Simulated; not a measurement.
# Ba2MoO6W, PBE: a self-consistent calculation at fixed positions

Program: an electronic-structure code (development build), plane waves with its own PAW datasets. The cell is a known structure type with other elements put in, at an estimated volume. It was generated, and needn't be a real material.

## Input

Lengths are in Å, energies in eV and positions fractional. Keys for the starting density, mixing and convergence are left out.

```yaml
crystal:
  lattice:
    - [0.0, 4.111718, 4.111718]
    - [4.111718, 0.0, 4.111718]
    - [4.111718, 4.111718, 0.0]
  atoms:
    - { symbol: Ba, position: [0.25, 0.25, 0.25] }
    - { symbol: Ba, position: [0.75, 0.75, 0.75] }
    - { symbol: Mo, position: [0.0, 0.0, 0.0] }
    - { symbol: O, position: [0.738, 0.262, 0.262] }
    - { symbol: O, position: [0.262, 0.738, 0.262] }
    - { symbol: O, position: [0.262, 0.738, 0.738] }
    - { symbol: O, position: [0.738, 0.262, 0.738] }
    - { symbol: O, position: [0.262, 0.262, 0.738] }
    - { symbol: O, position: [0.738, 0.738, 0.262] }
    - { symbol: W, position: [0.5, 0.5, 0.5] }
kpoints:
  mp_grid: { grid: [4, 4, 4], shift: [0.0, 0.0, 0.0] }
magnetization:
  spin_polarized: false
scf:
  occupations: { method: gaussian, width: 0.1205 }
  lower_state_search: "off"
hamiltonian:
  pseudopotentials: { kind: paw }
  xc: pbe
basis:
  ecutwfc: 420
```

## Result

- Free energy: -30653.3318 eV per cell, -3065.3332 eV per atom (its zero depends on the PAW datasets)
- Energy extrapolated to zero smearing: -30653.3182 eV per cell
- Valence electrons: 84
- k-points at the start of the run: 8
- Spin: not polarised

Electrons near each atom are the smooth valence density's integral over a sphere (radii in Å: Ba 1.40, Mo 1.40, O 0.95, W 1.40). The spheres may overlap, only waves up to 11 Å⁻¹ are summed, and the values aren't ionic charges.

| Atom | Electrons |
|---|---|
| Ba 1 | 7.40 |
| Ba 2 | 7.40 |
| Mo 3 | 12.65 |
| O 4 | 5.72 |
| O 5 | 5.72 |
| O 6 | 5.72 |
| O 7 | 5.72 |
| O 8 | 5.72 |
| O 9 | 5.72 |
| W 10 | 13.32 |

Long-wave Fourier components of the smooth valence density, as its integral over the cell times exp(-iG·r), in electrons:

| h k l | d, Å | Re | Im |
|---|---|---|---|
| 0 0 1 | 4.748 | -2.10 | 0.00 |
| 0 1 0 | 4.748 | -2.10 | 0.00 |
| 1 0 0 | 4.748 | -2.10 | 0.00 |
| 1 1 1 | 4.748 | -2.10 | 0.00 |
| 0 1 1 | 4.112 | 19.0 | 0.00 |
| 1 0 1 | 4.112 | 19.0 | 0.00 |
| 1 1 0 | 4.112 | 19.0 | 0.00 |
| 0 1 -1 | 2.907 | 12.2 | 0.00 |
| 1 0 -1 | 2.907 | 12.2 | 0.00 |
| 1 1 2 | 2.907 | 12.2 | 0.00 |
| 1 2 1 | 2.907 | 12.2 | 0.00 |
| 1 -1 0 | 2.907 | 12.2 | 0.00 |
| 2 1 1 | 2.907 | 12.2 | 0.00 |
| 0 1 2 | 2.479 | 1.07 | 0.00 |

This state isn't known to be the ground state.
